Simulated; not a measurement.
# RhFe, a composed functional: a self-consistent calculation at fixed positions

Program: an electronic-structure code (development build), plane waves with its own PAW datasets. The cell matches entry 1541194 of the Crystallography Open Database, at 0.972 times its volume per atom.

## Input

Lengths are in Å, energies in eV and positions fractional. Keys for the starting density, mixing and convergence are left out.

```yaml
crystal:
  lattice:
    - [2.964422, 0.0, 0.0]
    - [0.0, 2.964422, 0.0]
    - [0.0, 0.0, 2.964422]
  atoms:
    - { symbol: Rh, position: [0.5, 0.5, 0.5] }
    - { symbol: Fe, position: [0.0, 0.0, 0.0] }
kpoints:
  mp_grid: { grid: [4, 4, 4], shift: [0, 0, 0] }
magnetization:
  spin_polarized: false
scf:
  occupations: { method: fermi_dirac }
hamiltonian:
  pseudopotentials: { kind: paw }
  xc:
    exchange: pbe
    correlation: pbe
    exx: { coeff: 0.347, omega: 0.193 }
basis:
  ecutwfc: 420
```

## Result

The hybrid ran on the mesh above. Its free energy and density were then corrected to a 6×6×6 mesh, by adding the change that a PBE run showed between the two meshes.

- Free energy: -10880.7617 eV per cell, -5440.3808 eV per atom (its zero depends on the PAW datasets)
- Valence electrons: 33
- k-points at the start of the run: 10
- Spin: not polarised

Electrons near each atom are the smooth valence density's integral over a sphere (radii in Å: Rh 1.40, Fe 1.40). The spheres may overlap, only waves up to 11 Å⁻¹ are summed, and the values aren't ionic charges.

| Atom | Electrons |
|---|---|
| Rh 1 | 16.49 |
| Fe 2 | 15.81 |

Long-wave Fourier components of the smooth valence density, as its integral over the cell times exp(-iG·r), in electrons:

| h k l | d, Å | Re | Im |
|---|---|---|---|
| 0 0 1 | 2.964 | 0.74 | 0.00 |
| 0 1 0 | 2.964 | 0.74 | 0.00 |
| 1 0 0 | 2.964 | 0.74 | 0.00 |
| 0 1 1 | 2.096 | 15.9 | 0.00 |
| 0 1 -1 | 2.096 | 15.9 | 0.00 |
| 1 0 1 | 2.096 | 15.9 | 0.00 |
| 1 0 -1 | 2.096 | 15.9 | 0.00 |
| 1 1 0 | 2.096 | 15.9 | 0.00 |
| 1 -1 0 | 2.096 | 15.9 | 0.00 |
| 1 1 1 | 1.712 | 2.01 | 0.00 |
| 1 1 -1 | 1.712 | 2.01 | 0.00 |
| 1 -1 1 | 1.712 | 2.01 | 0.00 |
| 1 -1 -1 | 1.712 | 2.01 | 0.00 |
| 0 0 2 | 1.482 | 9.60 | 0.00 |

A later search on this cell and these settings reached a state 510 meV per atom lower, so the state above isn't the ground state.
